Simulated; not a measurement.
# CoRb2As6, a composed functional: a self-consistent calculation at fixed positions

Program: an electronic-structure code (development build), plane waves with its own PAW datasets. The cell is a known structure type with other elements put in, then strained and with its atoms displaced. It was generated, and needn't be a real material.

## Input

Lengths are in Å, energies in eV and positions fractional. Keys for the starting density, mixing and convergence are left out.

```yaml
crystal:
  lattice:
    - [3.26076, 5.703054, -0.008591]
    - [-3.468308, 5.822881, 0.221563]
    - [-0.184757, 0.098706, 5.269992]
  atoms:
    - { symbol: Co, position: [0.9863, 0.0194, 0.497401] }
    - { symbol: Rb, position: [0.639692, 0.684821, 0.205493] }
    - { symbol: Rb, position: [0.329807, 0.32739, 0.783342] }
    - { symbol: As, position: [0.185245, 0.152515, 0.306476] }
    - { symbol: As, position: [0.68535, 0.178434, 0.318152] }
    - { symbol: As, position: [0.199484, 0.667564, 0.302481] }
    - { symbol: As, position: [0.328136, 0.858331, 0.703053] }
    - { symbol: As, position: [0.845224, 0.819831, 0.661427] }
    - { symbol: As, position: [0.793707, 0.297619, 0.709806] }
kpoints:
  mp_grid: { grid: [3, 3, 4], shift: [0.5, 0.5, 0.5] }
magnetization:
  spin_polarized: false
scf:
  occupations: { method: fermi_dirac }
  lower_state_search: "off"
hamiltonian:
  pseudopotentials: { kind: paw }
  xc: { exchange: r2scan, correlation: pbesol }
basis:
  ecutwfc: 500
```

## Result

- Free energy: -40921.8168 eV per cell, -4546.8685 eV per atom (its zero depends on the PAW datasets)
- Energy extrapolated to zero smearing: -40921.7210 eV per cell
- Valence electrons: 125
- k-points at the start of the run: 18
- Spin: not polarised

Electrons near each atom are the smooth valence density's integral over a sphere (radii in Å: Co 1.39, Rb 1.40, As 1.40). The spheres may overlap, only waves up to 11 Å⁻¹ are summed, and the values aren't ionic charges.

| Atom | Electrons |
|---|---|
| Co 1 | 18.66 |
| Rb 2 | 7.58 |
| Rb 3 | 7.58 |
| As 4 | 14.13 |
| As 5 | 14.57 |
| As 6 | 13.89 |
| As 7 | 14.06 |
| As 8 | 14.12 |
| As 9 | 14.24 |

Long-wave Fourier components of the smooth valence density, as its integral over the cell times exp(-iG·r), in electrons:

| h k l | d, Å | Re | Im |
|---|---|---|---|
| 0 1 0 | 5.888 | 26.3 | -3.30 |
| 1 1 0 | 5.758 | 28.7 | -0.43 |
| 1 0 0 | 5.716 | 16.6 | -0.05 |
| 0 0 1 | 5.258 | -39.9 | -0.37 |
| 0 1 1 | 4.083 | -28.0 | 2.89 |
| 1 1 1 | 3.953 | -14.1 | -4.12 |
| 1 0 -1 | 3.950 | -7.92 | -3.48 |
| 1 1 -1 | 3.816 | -25.0 | -2.84 |
| 1 0 1 | 3.794 | -30.0 | -2.73 |
| 0 1 -1 | 3.778 | -15.0 | -0.65 |
| 1 2 0 | 3.382 | 3.34 | -14.1 |
| 1 -1 0 | 3.357 | 1.05 | 0.39 |
| 2 1 0 | 3.285 | -1.68 | 11.3 |
| 0 2 0 | 2.944 | -24.0 | -5.39 |

This state isn't known to be the ground state.
